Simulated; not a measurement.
# Ga6NdNiBa2, PBE +U: a self-consistent calculation at fixed positions

Program: an electronic-structure code (development build), plane waves with its own PAW datasets. The cell is a known structure type with other elements put in, at an estimated volume. It was generated, and needn't be a real material.

## Input

Lengths are in Å, energies in eV and positions fractional. Keys for the starting density, mixing and convergence are left out.

```yaml
crystal:
  lattice:
    - [3.34659013, 3.339012, 4.71625525]
    - [3.34659013, -3.339012, 4.71625525]
    - [3.36866064, 3.339012, -4.71625525]
  atoms:
    - { symbol: Ga, position: [0.292, 0.953, 0.193] }
    - { symbol: Ga, position: [0.24, 0.515, 0.807] }
    - { symbol: Ga, position: [0.708, 0.047, 0.807] }
    - { symbol: Ga, position: [0.76, 0.485, 0.193] }
    - { symbol: Nd, position: [0.0, 0.5, 0.5] }
    - { symbol: Ga, position: [0.276, 0.547, 0.271] }
    - { symbol: Ga, position: [0.724, 0.453, 0.729] }
    - { symbol: Ni, position: [0.5, 0.5, 0.0] }
    - { symbol: Ba, position: [0.7509, 0.9981, 0.2472] }
    - { symbol: Ba, position: [0.2491, 0.0019, 0.7528] }
kpoints:
  mp_grid: { grid: [4, 4, 4], shift: [0.0, 0.0, 0.5] }
magnetization:
  spin_polarized: true
scf:
  occupations: { method: fermi_dirac }
hamiltonian:
  pseudopotentials: { kind: paw }
  xc: pbe
  hubbard:
    projectors: all-electron-ortho-atomic
    sites: [{ species: Ni, l: d, u: 5.1, j: 0.57 }]
basis:
  ecutwfc: 420
```

## Result

- Free energy: -47764.5753 eV per cell, -4776.4575 eV per atom (its zero depends on the PAW datasets)
- Energy extrapolated to zero smearing: -47764.4079 eV per cell
- Valence electrons: 130
- k-points at the start of the run: 20
- Spin: collinear
- Total spin moment of the cell: about 3.8 μB

Electrons near each atom are the smooth valence density's integral over a sphere (radii in Å: Ga 1.40, Nd 1.40, Ni 1.38, Ba 1.40). The spheres may overlap, only waves up to 11 Å⁻¹ are summed, and the values aren't ionic charges. The spin moments are the program's own, from other spheres that don't overlap.

| Atom | Electrons | Spin moment, μB |
|---|---|---|
| Ga 1 | 12.27 | 0.01 |
| Ga 2 | 12.27 | 0.01 |
| Ga 3 | 12.27 | 0.01 |
| Ga 4 | 12.27 | 0.01 |
| Nd 5 | 12.10 | 3.00 |
| Ga 6 | 12.27 | 0.01 |
| Ga 7 | 12.27 | 0.01 |
| Ni 8 | 18.93 | 0.00 |
| Ba 9 | 7.49 | 0.01 |
| Ba 10 | 7.49 | 0.01 |

Eigenvalues of the Hubbard occupation matrices (spin up; spin down):

- Ni 8 3d: 0.89 0.89 0.92 0.92 0.93; 0.89 0.89 0.92 0.92 0.92

Long-wave Fourier components of the smooth valence density, as its integral over the cell times exp(-iG·r), in electrons:

| h k l | d, Å | Re | Im |
|---|---|---|---|
| 0 0 1 | 5.477 | 18.8 | 0.00 |
| 1 1 0 | 5.465 | 17.0 | 0.00 |
| 0 1 -1 | 5.450 | -13.6 | 0.00 |
| 1 0 0 | 5.450 | -13.6 | 0.00 |
| 0 1 0 | 4.735 | -35.6 | 0.00 |
| 1 0 1 | 4.735 | -35.6 | 0.00 |
| 1 1 -1 | 4.716 | 34.5 | 0.00 |
| 1 1 1 | 3.358 | 10.4 | 0.00 |
| 0 1 -2 | 3.344 | -12.8 | 0.00 |
| 1 0 -1 | 3.344 | -12.8 | 0.00 |
| 1 -1 1 | 3.339 | 11.6 | 0.00 |
| 1 2 -1 | 3.339 | -13.9 | 0.00 |
| 2 1 0 | 3.339 | -13.9 | 0.00 |
| 0 1 1 | 2.860 | 3.16 | 0.00 |

This state isn't known to be the ground state. An open f shell has many self-consistent states, and a run often ends in a higher one.
